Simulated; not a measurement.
# Si2Ge2Li2, r2SCAN: a self-consistent calculation at fixed positions

Program: an electronic-structure code (development build), plane waves with its own PAW datasets. The cell is a known structure type with other elements put in, at an estimated volume. It was generated, and needn't be a real material.

## Input

Lengths are in Å, energies in eV and positions fractional. Keys for the starting density, mixing and convergence are left out.

```yaml
crystal:
  lattice:
    - [4.142214, 0.0, 0.0]
    - [-2.071107, 3.587266, 0.0]
    - [0.0, 0.0, 6.729733]
  atoms:
    - { symbol: Si, position: [0.3333, 0.6667, 0.059] }
    - { symbol: Si, position: [0.6666, 0.3333, 0.559] }
    - { symbol: Ge, position: [0.3333, 0.6667, 0.444] }
    - { symbol: Ge, position: [0.6666, 0.3333, 0.944] }
    - { symbol: Li, position: [0.0, 0.0, 0.247] }
    - { symbol: Li, position: [0.0, 0.0, 0.747] }
kpoints:
  mp_grid: { grid: [5, 5, 3], shift: [0.0, 0.0, 0.0] }
magnetization:
  spin_polarized: false
scf:
  occupations: { method: gaussian, width: 0.0463 }
  lower_state_search: "off"
hamiltonian:
  pseudopotentials: { kind: paw }
  xc: r2scan
basis:
  ecutwfc: 500
```

## Result

- Free energy: -10293.9160 eV per cell, -1715.6527 eV per atom (its zero depends on the PAW datasets)
- Energy extrapolated to zero smearing: -10293.9122 eV per cell
- Valence electrons: 42
- k-points at the start of the run: 24
- Spin: not polarised

Electrons near each atom are the smooth valence density's integral over a sphere (radii in Å: Si 1.40, Ge 1.40, Li 1.40). The spheres may overlap, only waves up to 11 Å⁻¹ are summed, and the values aren't ionic charges.

| Atom | Electrons |
|---|---|
| Si 1 | 3.38 |
| Si 2 | 3.38 |
| Ge 3 | 13.10 |
| Ge 4 | 13.10 |
| Li 5 | 2.77 |
| Li 6 | 2.77 |

Long-wave Fourier components of the smooth valence density, as its integral over the cell times exp(-iG·r), in electrons:

| h k l | d, Å | Re | Im |
|---|---|---|---|
| 0 1 0 | 3.587 | -8.22 | 0.00 |
| 1 0 0 | 3.587 | -8.23 | 0.00 |
| 1 -1 0 | 3.587 | -8.23 | 0.00 |
| 0 0 2 | 3.365 | 13.9 | 11.2 |
| 0 1 1 | 3.166 | 6.74 | -14.2 |
| 0 1 -1 | 3.166 | -6.74 | -14.2 |
| 1 0 1 | 3.166 | -6.74 | 14.2 |
| 1 0 -1 | 3.166 | 6.73 | 14.2 |
| 1 -1 1 | 3.166 | 6.74 | -14.2 |
| 1 -1 -1 | 3.166 | -6.73 | -14.2 |
| 0 1 2 | 2.454 | -10.1 | -5.33 |
| 0 1 -2 | 2.454 | -10.1 | 5.33 |
| 1 0 2 | 2.454 | -10.1 | -5.34 |
| 1 0 -2 | 2.454 | -10.1 | 5.33 |

This state isn't known to be the ground state.
